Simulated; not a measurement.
# Mn3ZnN, a composed functional: a self-consistent calculation at fixed positions

Program: an electronic-structure code (development build), plane waves with its own PAW datasets. The cell is strained, with displaced atoms. It was generated, and needn't be a real material.

## Input

Lengths are in Å, energies in eV and positions fractional. Keys for the starting density, mixing and convergence are left out.

```yaml
crystal:
  lattice:
    - [4.053581, 0.074976, 0.071672]
    - [0.074976, 3.968979, 0.034135]
    - [0.071672, 0.034135, 4.0092]
  atoms:
    - { symbol: Mn, position: [0.992883, 0.515777, 0.422754], spin: 4.5 }
    - { symbol: Mn, position: [0.485557, 0.992957, 0.520575], spin: 4.5 }
    - { symbol: Mn, position: [0.503945, 0.483047, 0.984054], spin: 4.5 }
    - { symbol: Zn, position: [0.047187, 0.994297, 0.005485] }
    - { symbol: "N", position: [0.449584, 0.49122, 0.479328] }
kpoints:
  mp_grid: { grid: [5, 5, 5], shift: [0, 0, 0] }
magnetization:
  spin_polarized: true
scf:
  occupations: { method: fermi_dirac }
hamiltonian:
  pseudopotentials: { kind: paw }
  xc: { exchange: pbe, correlation: pbe, exx: { coeff: 0.274 } }
basis:
  ecutwfc: 420
```

## Result

- Free energy: -15398.0472 eV per cell, -3079.6094 eV per atom (its zero depends on the PAW datasets)
- Energy extrapolated to zero smearing: -15398.0394 eV per cell
- Valence electrons: 62
- k-points at the start of the run: 63
- Spin: collinear
- Total spin moment of the cell: about 3.7 μB

Electrons near each atom are the smooth valence density's integral over a sphere (radii in Å: Mn 1.40, Zn 1.40, N 1.02). The spheres may overlap, only waves up to 11 Å⁻¹ are summed, and the values aren't ionic charges. The spin moments are the program's own, from other spheres that don't overlap.

| Atom | Electrons | Spin moment, μB |
|---|---|---|
| Mn 1 | 14.67 | 3.38 |
| Mn 2 | 14.62 | 3.51 |
| Mn 3 | 14.60 | -3.54 |
| Zn 4 | 11.42 | -0.06 |
| N 5 | 5.15 | -0.05 |

Long-wave Fourier components of the smooth valence density, as its integral over the cell times exp(-iG·r), in electrons:

| h k l | d, Å | Re | Im |
|---|---|---|---|
| 1 0 0 | 4.050 | -6.48 | -4.39 |
| 0 0 1 | 4.007 | -4.78 | -3.71 |
| 0 1 0 | 3.966 | -6.11 | 0.57 |
| 1 0 1 | 2.900 | 2.13 | -7.53 |
| 1 1 0 | 2.888 | 1.02 | -0.89 |
| 0 1 1 | 2.842 | 0.92 | 3.20 |
| 1 0 -1 | 2.800 | 1.87 | 6.16 |
| 0 1 -1 | 2.796 | -0.10 | -6.89 |
| 1 -1 0 | 2.783 | 0.88 | -4.97 |
| 1 1 1 | 2.385 | 30.0 | 1.84 |
| 1 1 -1 | 2.303 | 28.5 | -4.55 |
| 1 -1 1 | 2.299 | 28.1 | 0.48 |
| 1 -1 -1 | 2.272 | 28.7 | -5.71 |
| 2 0 0 | 2.025 | 29.9 | -0.65 |

This state isn't known to be the ground state.
